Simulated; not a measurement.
# Ge4Ce2Ni2, PBE: a self-consistent calculation at fixed positions

Program: an electronic-structure code (development build), plane waves with its own PAW datasets. The cell matches entry 1528026 of the Crystallography Open Database, at 1.014 times its volume per atom.

## Input

Lengths are in Å, energies in eV and positions fractional. Keys for the starting density, mixing and convergence are left out.

```yaml
crystal:
  lattice:
    - [2.12930581, 8.41566029, 0.0]
    - [2.12930581, -8.41566029, 0.0]
    - [0.0, 0.0, -4.21973441]
  atoms:
    - { symbol: Ge, position: [0.4572, 0.5428, 0.75], spin: 0.0 }
    - { symbol: Ge, position: [0.5428, 0.4572, 0.25], spin: 0.0 }
    - { symbol: Ce, position: [0.1087, 0.8913, 0.75], spin: 1.0 }
    - { symbol: Ce, position: [0.8913, 0.1087, 0.25], spin: 1.0 }
    - { symbol: Ge, position: [0.7483, 0.2517, 0.75], spin: 0.0 }
    - { symbol: Ge, position: [0.2517, 0.7483, 0.25], spin: 0.0 }
    - { symbol: Ni, position: [0.3179, 0.6821, 0.75], spin: 2.0 }
    - { symbol: Ni, position: [0.6821, 0.3179, 0.25], spin: 2.0 }
kpoints:
  mp_grid: { grid: [4, 4, 4], shift: [0.0, 0.0, 0.0] }
magnetization:
  spin_polarized: true
scf:
  occupations: { method: fermi_dirac }
hamiltonian:
  pseudopotentials: { kind: paw }
  xc: pbe
basis:
  ecutwfc: 420
```

## Result

- Free energy: -42016.5767 eV per cell, -5252.0721 eV per atom (its zero depends on the PAW datasets)
- Energy extrapolated to zero smearing: -42016.3780 eV per cell
- Valence electrons: 116
- k-points at the start of the run: 21
- Spin: collinear
- Total spin moment of the cell: about 1.1 μB

Electrons near each atom are the smooth valence density's integral over a sphere (radii in Å: Ge 1.40, Ce 1.40, Ni 1.38). The spheres may overlap, only waves up to 11 Å⁻¹ are summed, and the values aren't ionic charges. The spin moments are the program's own, from other spheres that don't overlap.

| Atom | Electrons | Spin moment, μB |
|---|---|---|
| Ge 1 | 13.14 | 0.00 |
| Ge 2 | 13.14 | 0.00 |
| Ce 3 | 9.33 | 0.52 |
| Ce 4 | 9.33 | 0.52 |
| Ge 5 | 13.23 | 0.00 |
| Ge 6 | 13.23 | 0.00 |
| Ni 7 | 18.02 | -0.01 |
| Ni 8 | 18.02 | -0.01 |

Long-wave Fourier components of the smooth valence density, as its integral over the cell times exp(-iG·r), in electrons:

| h k l | d, Å | Re | Im |
|---|---|---|---|
| 1 -1 0 | 8.416 | -22.2 | 0.00 |
| 2 -2 0 | 4.208 | 16.2 | 0.00 |
| 0 1 0 | 4.128 | -23.9 | 0.00 |
| 1 0 0 | 4.128 | -23.9 | 0.00 |
| 1 -1 1 | 3.772 | -21.0 | 0.00 |
| 1 -1 -1 | 3.772 | 21.0 | 0.00 |
| 1 -2 0 | 3.392 | 8.94 | 0.00 |
| 2 -1 0 | 3.392 | 8.94 | 0.00 |
| 2 -2 1 | 2.980 | 12.6 | 0.00 |
| 2 -2 -1 | 2.980 | -12.6 | 0.00 |
| 0 1 1 | 2.951 | -16.0 | 0.00 |
| 0 1 -1 | 2.951 | 16.0 | 0.00 |
| 1 0 1 | 2.951 | 16.0 | 0.00 |
| 1 0 -1 | 2.951 | -16.0 | 0.00 |

This state isn't known to be the ground state. An open f shell has many self-consistent states, and a run often ends in a higher one.
